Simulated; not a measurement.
# Cu2Sn4Ce2, PBE: a self-consistent calculation at fixed positions

Program: an electronic-structure code (development build), plane waves with its own PAW datasets. The cell is a known structure type with other elements put in, then strained and with its atoms displaced. It was generated, and needn't be a real material.

## Input

Lengths are in Å, energies in eV and positions fractional. Keys for the starting density, mixing and convergence are left out.

```yaml
crystal:
  lattice:
    - [4.216806, -0.015273, 0.003912]
    - [-0.015273, 4.285408, 0.008548]
    - [0.010098, 0.022066, 11.034913]
  atoms:
    - { symbol: Cu, position: [0.744829, 0.271935, 0.979403] }
    - { symbol: Cu, position: [0.302986, 0.76203, 0.01842] }
    - { symbol: Sn, position: [0.260849, 0.249218, 0.156482] }
    - { symbol: Sn, position: [0.76367, 0.748566, 0.825388] }
    - { symbol: Ce, position: [0.238316, 0.254723, 0.719101] }
    - { symbol: Ce, position: [0.753373, 0.75151, 0.271405] }
    - { symbol: Sn, position: [0.74765, 0.263518, 0.495935] }
    - { symbol: Sn, position: [0.282126, 0.755711, 0.486988] }
kpoints:
  mp_grid: { grid: [4, 4, 2], shift: [0.5, 0.0, 0.5] }
magnetization:
  spin_polarized: false
scf:
  occupations: { method: fermi_dirac }
  lower_state_search: "off"
hamiltonian:
  pseudopotentials: { kind: paw }
  xc: pbe
basis:
  ecutwfc: 420
```

## Result

- Free energy: -50500.5692 eV per cell, -6312.5712 eV per atom (its zero depends on the PAW datasets)
- Energy extrapolated to zero smearing: -50500.3506 eV per cell
- Valence electrons: 118
- k-points at the start of the run: 16
- Spin: not polarised

Electrons near each atom are the smooth valence density's integral over a sphere (radii in Å: Cu 1.40, Sn 1.40, Ce 1.40). The spheres may overlap, only waves up to 11 Å⁻¹ are summed, and the values aren't ionic charges.

| Atom | Electrons |
|---|---|
| Cu 1 | 18.32 |
| Cu 2 | 18.35 |
| Sn 3 | 12.33 |
| Sn 4 | 12.31 |
| Ce 5 | 9.31 |
| Ce 6 | 9.32 |
| Sn 7 | 12.36 |
| Sn 8 | 12.35 |

Long-wave Fourier components of the smooth valence density, as its integral over the cell times exp(-iG·r), in electrons:

| h k l | d, Å | Re | Im |
|---|---|---|---|
| 0 0 1 | 11.035 | 20.1 | -0.52 |
| 0 0 2 | 5.517 | 29.1 | 0.68 |
| 0 1 0 | 4.285 | -1.73 | 0.15 |
| 1 0 0 | 4.217 | -7.29 | 1.11 |
| 0 1 1 | 4.000 | -0.10 | -1.28 |
| 0 1 -1 | 3.989 | -0.85 | 0.35 |
| 1 0 1 | 3.941 | -12.3 | 2.42 |
| 1 0 -1 | 3.937 | 4.84 | -2.40 |
| 0 0 3 | 3.678 | -2.20 | -5.17 |
| 0 1 2 | 3.391 | -14.0 | -2.72 |
| 0 1 -2 | 3.378 | 11.5 | -1.04 |
| 1 0 2 | 3.353 | -33.1 | 0.80 |
| 1 0 -2 | 3.347 | 17.2 | -2.75 |
| 1 -1 0 | 3.017 | -19.4 | 0.82 |

This state isn't known to be the ground state.
